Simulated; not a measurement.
# MgC2N2S2, LC-ωPBE: a self-consistent calculation at fixed positions

Program: an electronic-structure code (development build), plane waves with its own PAW datasets. The cell is a known structure type with other elements put in, at an estimated volume. It was generated, and needn't be a real material.

## Input

Lengths are in Å, energies in eV and positions fractional. Keys for the starting density, mixing and convergence are left out.

```yaml
crystal:
  lattice:
    - [0.0, 3.781107, 0.0]
    - [5.370546, -1.890553, 0.0]
    - [1.617075, 0.0, -6.019023]
  atoms:
    - { symbol: Mg, position: [0.0, 0.0, 0.0] }
    - { symbol: C, position: [0.75861, 0.51722, 0.778] }
    - { symbol: C, position: [0.24139, 0.48278, 0.222] }
    - { symbol: "N", position: [0.85963, 0.71926, 0.82342] }
    - { symbol: "N", position: [0.14037, 0.28074, 0.17658] }
    - { symbol: S, position: [0.6103, 0.2206, 0.7332] }
    - { symbol: S, position: [0.3897, 0.7794, 0.2668] }
kpoints:
  mp_grid: { grid: [3, 2, 2], shift: [0, 0, 0] }
magnetization:
  spin_polarized: false
scf:
  occupations: { method: fermi_dirac }
hamiltonian:
  pseudopotentials: { kind: paw }
  xc: lc_wpbe
basis:
  ecutwfc: 420
```

## Result

The hybrid ran on the mesh above. Its free energy and density were then corrected to a 5×4×3 mesh, by adding the change that a PBE run showed between the two meshes.

- Free energy: -5005.0326 eV per cell, -715.0047 eV per atom (its zero depends on the PAW datasets)
- Valence electrons: 40
- k-points at the start of the run: 8
- Spin: not polarised

Electrons near each atom are the smooth valence density's integral over a sphere (radii in Å: Mg 1.40, C 1.06, N 1.02, S 1.32). The spheres may overlap, only waves up to 11 Å⁻¹ are summed, and the values aren't ionic charges.

| Atom | Electrons |
|---|---|
| Mg 1 | 9.20 |
| C 2 | 4.67 |
| C 3 | 4.67 |
| N 4 | 5.31 |
| N 5 | 5.31 |
| S 6 | 5.66 |
| S 7 | 5.66 |

Long-wave Fourier components of the smooth valence density, as its integral over the cell times exp(-iG·r), in electrons:

| h k l | d, Å | Re | Im |
|---|---|---|---|
| 0 0 1 | 6.019 | 13.0 | 0.00 |
| 0 1 0 | 5.187 | 2.18 | 0.00 |
| 0 1 1 | 4.557 | 6.36 | 0.00 |
| 1 0 0 | 3.553 | 7.64 | 0.00 |
| 1 -1 0 | 3.553 | 7.64 | 0.00 |
| 0 1 -1 | 3.505 | 6.63 | 0.00 |
| 1 0 1 | 3.186 | -3.37 | 0.00 |
| 1 -1 -1 | 3.186 | -3.37 | 0.00 |
| 0 0 2 | 3.010 | -6.08 | 0.00 |
| 0 1 2 | 2.957 | 4.46 | 0.00 |
| 1 0 -1 | 2.947 | 21.3 | 0.00 |
| 1 -1 1 | 2.947 | 21.3 | 0.00 |
| 0 2 1 | 2.644 | 9.82 | 0.00 |
| 0 2 0 | 2.593 | 0.65 | 0.00 |

This state isn't known to be the ground state.
